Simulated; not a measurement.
# Rh3Nb, r2SCAN: a self-consistent calculation at fixed positions

Program: an electronic-structure code (development build), plane waves with its own PAW datasets. The cell matches entry 1523501 of the Crystallography Open Database, at 0.963 times its volume per atom.

## Input

Lengths are in Å, energies in eV and positions fractional. Keys for the starting density, mixing and convergence are left out.

```yaml
crystal:
  lattice:
    - [3.81606903, 0.0, 0.0]
    - [0.0, 3.81606903, 0.0]
    - [0.0, 0.0, 3.81606903]
  atoms:
    - { symbol: Rh, position: [0.0, 0.5, 0.5] }
    - { symbol: Rh, position: [0.5, 0.0, 0.5] }
    - { symbol: Rh, position: [0.5, 0.5, 0.0] }
    - { symbol: Nb, position: [0.0, 0.0, 0.0] }
kpoints:
  mp_grid: { grid: [5, 5, 5], shift: [0.0, 0.0, 0.0] }
magnetization:
  spin_polarized: false
scf:
  occupations: { method: fermi_dirac, width: 0.0995 }
  lower_state_search: "off"
hamiltonian:
  pseudopotentials: { kind: paw }
  xc: r2scan
basis:
  ecutwfc: 500
```

## Result

- Free energy: -23811.6790 eV per cell, -5952.9197 eV per atom (its zero depends on the PAW datasets)
- Energy extrapolated to zero smearing: -23811.6379 eV per cell
- Valence electrons: 64
- k-points at the start of the run: 10
- Spin: not polarised

Electrons near each atom are the smooth valence density's integral over a sphere (radii in Å: Rh 1.40, Nb 1.40). The spheres may overlap, only waves up to 11 Å⁻¹ are summed, and the values aren't ionic charges.

| Atom | Electrons |
|---|---|
| Rh 1 | 16.64 |
| Rh 2 | 16.64 |
| Rh 3 | 16.64 |
| Nb 4 | 11.55 |

Long-wave Fourier components of the smooth valence density, as its integral over the cell times exp(-iG·r), in electrons:

| h k l | d, Å | Re | Im |
|---|---|---|---|
| 0 0 1 | 3.816 | -4.22 | 0.00 |
| 0 1 0 | 3.816 | -4.22 | 0.00 |
| 1 0 0 | 3.816 | -4.22 | 0.00 |
| 0 1 1 | 2.698 | -3.80 | 0.00 |
| 0 1 -1 | 2.698 | -3.80 | 0.00 |
| 1 0 1 | 2.698 | -3.80 | 0.00 |
| 1 0 -1 | 2.698 | -3.80 | 0.00 |
| 1 1 0 | 2.698 | -3.80 | 0.00 |
| 1 -1 0 | 2.698 | -3.80 | 0.00 |
| 1 1 1 | 2.203 | 27.3 | 0.00 |
| 1 1 -1 | 2.203 | 27.3 | 0.00 |
| 1 -1 1 | 2.203 | 27.3 | 0.00 |
| 1 -1 -1 | 2.203 | 27.3 | 0.00 |
| 0 0 2 | 1.908 | 21.8 | 0.00 |

This state isn't known to be the ground state.
